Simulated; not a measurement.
# SeRb2Cl6, PBE: a self-consistent calculation at fixed positions

Program: an electronic-structure code (development build), plane waves with its own PAW datasets. The cell is a slab in vacuum. It was generated, and needn't be a real material.

## Input

Lengths are in Å, energies in eV and positions fractional. Keys for the starting density, mixing and convergence are left out.

```yaml
crystal:
  lattice:
    - [7.217519, 0.0, 0.0]
    - [3.688186, 6.23518, 0.0]
    - [0.0, 0.0, 19.07630748]
  atoms:
    - { symbol: Se, position: [0.16615, 0.169994, 0.50259766] }
    - { symbol: Rb, position: [0.500324, 0.504067, 0.57661159] }
    - { symbol: Rb, position: [0.835229, 0.831268, 0.42338841] }
    - { symbol: Cl, position: [0.008755, 0.489331, 0.57131352] }
    - { symbol: Cl, position: [0.493262, 0.999763, 0.57260207] }
    - { symbol: Cl, position: [0.332713, 0.843294, 0.42904928] }
    - { symbol: Cl, position: [0.845268, 0.330603, 0.42716292] }
    - { symbol: Cl, position: [0.328915, 0.327467, 0.42711556] }
    - { symbol: Cl, position: [0.006661, 0.01616, 0.57321596] }
kpoints:
  mp_grid: { grid: [3, 3, 1], shift: [0.0, 0.5, 0.0] }
magnetization:
  spin_polarized: false
scf:
  occupations: { method: fermi_dirac }
hamiltonian:
  pseudopotentials: { kind: paw }
  xc: pbe
basis:
  ecutwfc: 420
efield:
  axis: 3
  dipole_correction: true
```

## Result

- Free energy: -18490.6330 eV per cell, -2054.5148 eV per atom (its zero depends on the PAW datasets)
- Energy extrapolated to zero smearing: -18490.6330 eV per cell
- Valence electrons: 76
- k-points at the start of the run: 5
- Spin: not polarised

Electrons near each atom are the smooth valence density's integral over a sphere (radii in Å: Se 1.40, Rb 1.40, Cl 1.28). The spheres may overlap, only waves up to 11 Å⁻¹ are summed, and the values aren't ionic charges.

| Atom | Electrons |
|---|---|
| Se 1 | 14.77 |
| Rb 2 | 7.43 |
| Rb 3 | 7.43 |
| Cl 4 | 6.18 |
| Cl 5 | 6.17 |
| Cl 6 | 6.16 |
| Cl 7 | 6.16 |
| Cl 8 | 6.16 |
| Cl 9 | 6.18 |

Long-wave Fourier components of the smooth valence density, as the integral over the cell of the density times exp(-iG·r), in electrons:

| h k l | d, Å | Re | Im |
|---|---|---|---|
| 0 0 1 | 19.076 | -68.5 | 0.25 |
| 0 0 2 | 9.538 | 48.7 | -0.48 |
| 0 0 3 | 6.359 | -23.6 | 0.65 |
| 1 1 0 | 6.281 | -7.81 | -13.2 |
| 0 1 0 | 6.235 | 6.82 | -12.7 |
| 1 0 0 | 6.212 | 7.17 | -12.6 |
| 1 1 1 | 5.966 | 8.81 | 14.2 |
| 1 1 -1 | 5.966 | 6.58 | 11.8 |
| 0 1 1 | 5.927 | -5.89 | 11.6 |
| 0 1 -1 | 5.927 | -7.60 | 13.4 |
| 1 0 1 | 5.907 | -6.18 | 11.4 |
| 1 0 -1 | 5.907 | -8.01 | 13.5 |
| 1 1 2 | 5.246 | -9.27 | -14.3 |
| 1 1 -2 | 5.246 | -5.50 | -10.5 |

This state isn't known to be the ground state.
